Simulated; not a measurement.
# O2Na2H2F, r2SCAN: a self-consistent calculation at fixed positions

Program: an electronic-structure code (development build), plane waves with its own PAW datasets. The cell is a crystal's, with a point defect. It was generated, and needn't be a real material.

## Input

Lengths are in Å, energies in eV and positions fractional. Keys for the starting density, mixing and convergence are left out.

```yaml
crystal:
  lattice:
    - [3.627905, -0.030616, -0.051508]
    - [-0.030562, 3.68651, 0.021846]
    - [1.367603, 0.024114, 5.993966]
  atoms:
    - { symbol: O, position: [0.924016, 0.245416, 0.228828] }
    - { symbol: O, position: [0.086712, 0.755066, 0.770653] }
    - { symbol: Na, position: [0.494444, 0.24307, 0.824375] }
    - { symbol: Na, position: [0.494845, 0.739453, 0.174459] }
    - { symbol: H, position: [0.674742, 0.256688, 0.386178] }
    - { symbol: H, position: [0.345626, 0.774771, 0.604542] }
    - { symbol: F, position: [0.289984, 0.217208, 0.444936] }
kpoints:
  mp_grid: { grid: [5, 5, 3], shift: [0.0, 0.5, 0.5] }
magnetization:
  spin_polarized: false
scf:
  occupations: { method: cold, width: 0.0141 }
  lower_state_search: "off"
hamiltonian:
  pseudopotentials: { kind: paw }
  xc: r2scan
total_charge: -2
basis:
  ecutwfc: 500
```

## Result

- Free energy: -4946.6415 eV per cell, -706.6631 eV per atom (its zero depends on the PAW datasets)
- Energy extrapolated to zero smearing: -4946.6415 eV per cell
- Valence electrons: 41
- k-points at the start of the run: 38
- Spin: not polarised

Electrons near each atom are the smooth valence density's integral over a sphere (radii in Å: O 0.95, Na 1.40, H 0.66, F 0.96). The spheres may overlap, only waves up to 11 Å⁻¹ are summed, and the values aren't ionic charges.

| Atom | Electrons |
|---|---|
| O 1 | 5.76 |
| O 2 | 5.68 |
| Na 3 | 8.44 |
| Na 4 | 8.44 |
| H 5 | 0.77 |
| H 6 | 0.68 |
| F 7 | 6.81 |

Long-wave Fourier components of the smooth valence density, as its integral over the cell times exp(-iG·r), in electrons:

| h k l | d, Å | Re | Im |
|---|---|---|---|
| 0 0 1 | 6.013 | 1.25 | -2.25 |
| 0 1 0 | 3.686 | 1.45 | -5.86 |
| 1 0 0 | 3.548 | -7.41 | -6.48 |
| 1 0 1 | 3.380 | 0.31 | 5.35 |
| 0 1 1 | 3.159 | -1.16 | 5.52 |
| 0 1 -1 | 3.126 | -1.22 | 4.79 |
| 0 0 2 | 3.006 | -12.2 | 3.36 |
| 1 0 -1 | 2.810 | -6.24 | 4.48 |
| 1 -1 0 | 2.581 | 0.12 | -2.06 |
| 1 0 2 | 2.574 | 2.89 | -4.14 |
| 1 1 0 | 2.532 | -0.04 | -0.09 |
| 1 -1 1 | 2.506 | 12.7 | 0.23 |
| 1 1 1 | 2.477 | -12.2 | 0.66 |
| 0 1 2 | 2.343 | 11.9 | -2.30 |

This state isn't known to be the ground state.
